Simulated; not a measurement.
# Na3F3O3Mo, PBE: a self-consistent calculation at fixed positions

Program: an electronic-structure code (development build), plane waves with its own PAW datasets. The cell is strained, with displaced atoms. It was generated, and needn't be a real material.

## Input

Lengths are in Å, energies in eV and positions fractional. Keys for the starting density, mixing and convergence are left out.

```yaml
crystal:
  lattice:
    - [0.019312, -3.270309, 4.662683]
    - [2.719154, -1.734898, -4.641507]
    - [5.881625, -0.002934, 0.022344]
  atoms:
    - { symbol: Na, position: [0.237855, 0.470268, 0.309769] }
    - { symbol: F, position: [0.771599, 0.961364, 0.747655] }
    - { symbol: F, position: [0.397035, 0.232924, 0.651663] }
    - { symbol: F, position: [0.151864, 0.480298, 0.665206] }
    - { symbol: O, position: [0.314362, 0.193239, 0.121261] }
    - { symbol: O, position: [0.639684, 0.8636, 0.217412] }
    - { symbol: O, position: [0.868675, 0.582743, 0.143518] }
    - { symbol: Mo, position: [0.994267, 0.000958, 0.025563] }
    - { symbol: Na, position: [0.687339, 0.42539, 0.826401] }
    - { symbol: Na, position: [0.556534, 0.035369, 0.461829] }
kpoints:
  mp_grid: { grid: [4, 5, 4], shift: [0.0, 0.5, 0.0] }
magnetization:
  spin_polarized: false
scf:
  occupations: { method: fermi_dirac }
  lower_state_search: "off"
hamiltonian:
  pseudopotentials: { kind: paw }
  xc: pbe
basis:
  ecutwfc: 420
```

## Result

- Free energy: -13548.9181 eV per cell, -1354.8918 eV per atom (its zero depends on the PAW datasets)
- Energy extrapolated to zero smearing: -13548.9181 eV per cell
- Valence electrons: 80
- k-points at the start of the run: 42
- Spin: not polarised

Electrons near each atom are the smooth valence density's integral over a sphere (radii in Å: Na 1.40, F 0.96, O 0.95, Mo 1.40). The spheres may overlap, only waves up to 11 Å⁻¹ are summed, and the values aren't ionic charges.

| Atom | Electrons |
|---|---|
| Na 1 | 8.50 |
| F 2 | 6.72 |
| F 3 | 6.70 |
| F 4 | 6.69 |
| O 5 | 5.65 |
| O 6 | 5.63 |
| O 7 | 5.65 |
| Mo 8 | 13.23 |
| Na 9 | 8.54 |
| Na 10 | 8.52 |

Long-wave Fourier components of the smooth valence density, as its integral over the cell times exp(-iG·r), in electrons:

| h k l | d, Å | Re | Im |
|---|---|---|---|
| 0 0 1 | 4.897 | 4.87 | 0.09 |
| 1 0 0 | 4.693 | -1.89 | 2.86 |
| 1 -1 0 | 4.655 | 9.17 | 3.81 |
| 0 1 1 | 4.654 | 12.7 | 1.21 |
| 1 0 1 | 4.103 | 8.38 | 6.96 |
| 0 1 0 | 4.090 | 4.13 | -10.3 |
| 1 -1 -1 | 4.074 | 11.6 | -9.94 |
| 1 0 -1 | 2.951 | 19.6 | 8.16 |
| 1 -1 1 | 2.943 | 20.3 | -10.7 |
| 0 1 2 | 2.937 | 13.8 | -5.35 |
| 1 1 1 | 2.853 | 10.4 | -2.55 |
| 2 -1 0 | 2.848 | 12.9 | 1.28 |
| 1 -2 -1 | 2.826 | 20.3 | 2.67 |
| 0 1 -1 | 2.526 | -4.88 | 4.33 |

This state isn't known to be the ground state.
